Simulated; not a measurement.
# Pb2Ti2O6, PBE +U: a self-consistent calculation at fixed positions

Program: an electronic-structure code (development build), plane waves with its own PAW datasets. The cell matches entry 2107528 of the Crystallography Open Database, at 0.995 times its volume per atom.

## Input

Lengths are in Å, energies in eV and positions fractional. Keys for the starting density, mixing and convergence are left out.

```yaml
crystal:
  lattice:
    - [3.94407067, 0.0, 4.00976691]
    - [0.0, 3.94407067, 0.0]
    - [3.94407067, 0.0, -4.00976691]
  atoms:
    - { symbol: Pb, position: [0.0, 0.0, 0.0] }
    - { symbol: Pb, position: [0.5, 0.0, 0.5] }
    - { symbol: Ti, position: [0.0115, 0.5, 0.4885] }
    - { symbol: Ti, position: [0.5115, 0.5, 0.9885] }
    - { symbol: O, position: [0.2805, 0.5, 0.2195] }
    - { symbol: O, position: [0.7805, 0.5, 0.7195] }
    - { symbol: O, position: [0.0315, 0.0, 0.4685] }
    - { symbol: O, position: [0.5315, 0.0, 0.9685] }
    - { symbol: O, position: [0.2815, 0.5, 0.7185] }
    - { symbol: O, position: [0.7815, 0.5, 0.2185] }
kpoints:
  mp_grid: { grid: [3, 5, 3], shift: [0.5, 0.5, 0.5] }
magnetization:
  spin_polarized: true
scf:
  occupations: { method: fermi_dirac, width: 0.1285 }
hamiltonian:
  pseudopotentials: { kind: paw }
  xc: pbe
  hubbard:
    projectors: all-electron-ortho-atomic
    sites:
      - { species: Ti, l: d, u_eff: 3.71 }
      - { species: O, l: p, u_eff: 1.65 }
basis:
  ecutwfc: 420
```

## Result

- Free energy: -32214.2586 eV per cell, -3221.4259 eV per atom (its zero depends on the PAW datasets)
- Energy extrapolated to zero smearing: -32214.2586 eV per cell
- Valence electrons: 88
- k-points at the start of the run: 12
- Spin: collinear, with every site's spin moment under 0.01 μB

Electrons near each atom are the smooth valence density's integral over a sphere (radii in Å: Pb 1.40, Ti 1.40, O 0.95). The spheres may overlap, only waves up to 11 Å⁻¹ are summed, and the values aren't ionic charges.

| Atom | Electrons |
|---|---|
| Pb 1 | 11.78 |
| Pb 2 | 11.78 |
| Ti 3 | 11.77 |
| Ti 4 | 11.77 |
| O 5 | 5.73 |
| O 6 | 5.73 |
| O 7 | 5.74 |
| O 8 | 5.74 |
| O 9 | 5.74 |
| O 10 | 5.74 |

Long-wave Fourier components of the smooth valence density, as its integral over the cell times exp(-iG·r), in electrons:

| h k l | d, Å | Re | Im |
|---|---|---|---|
| 1 0 -1 | 4.010 | -7.59 | 6.50 |
| 0 1 0 | 3.944 | -8.59 | 0.00 |
| 1 0 1 | 3.944 | -8.59 | 0.00 |
| 0 0 2 | 2.812 | 19.1 | -1.32 |
| 1 1 -1 | 2.812 | 19.1 | 1.32 |
| 1 -1 -1 | 2.812 | 19.1 | 1.32 |
| 2 0 0 | 2.812 | 19.1 | 1.32 |
| 1 1 1 | 2.789 | 18.4 | 0.00 |
| 1 -1 1 | 2.789 | 18.4 | 0.00 |
| 0 1 2 | 2.289 | 19.8 | 6.76 |
| 0 1 -2 | 2.289 | 19.8 | -6.76 |
| 2 1 0 | 2.289 | 19.8 | -6.76 |
| 2 -1 0 | 2.289 | 19.8 | -6.76 |
| 2 0 -2 | 2.005 | 30.7 | -15.8 |

This state isn't known to be the ground state.
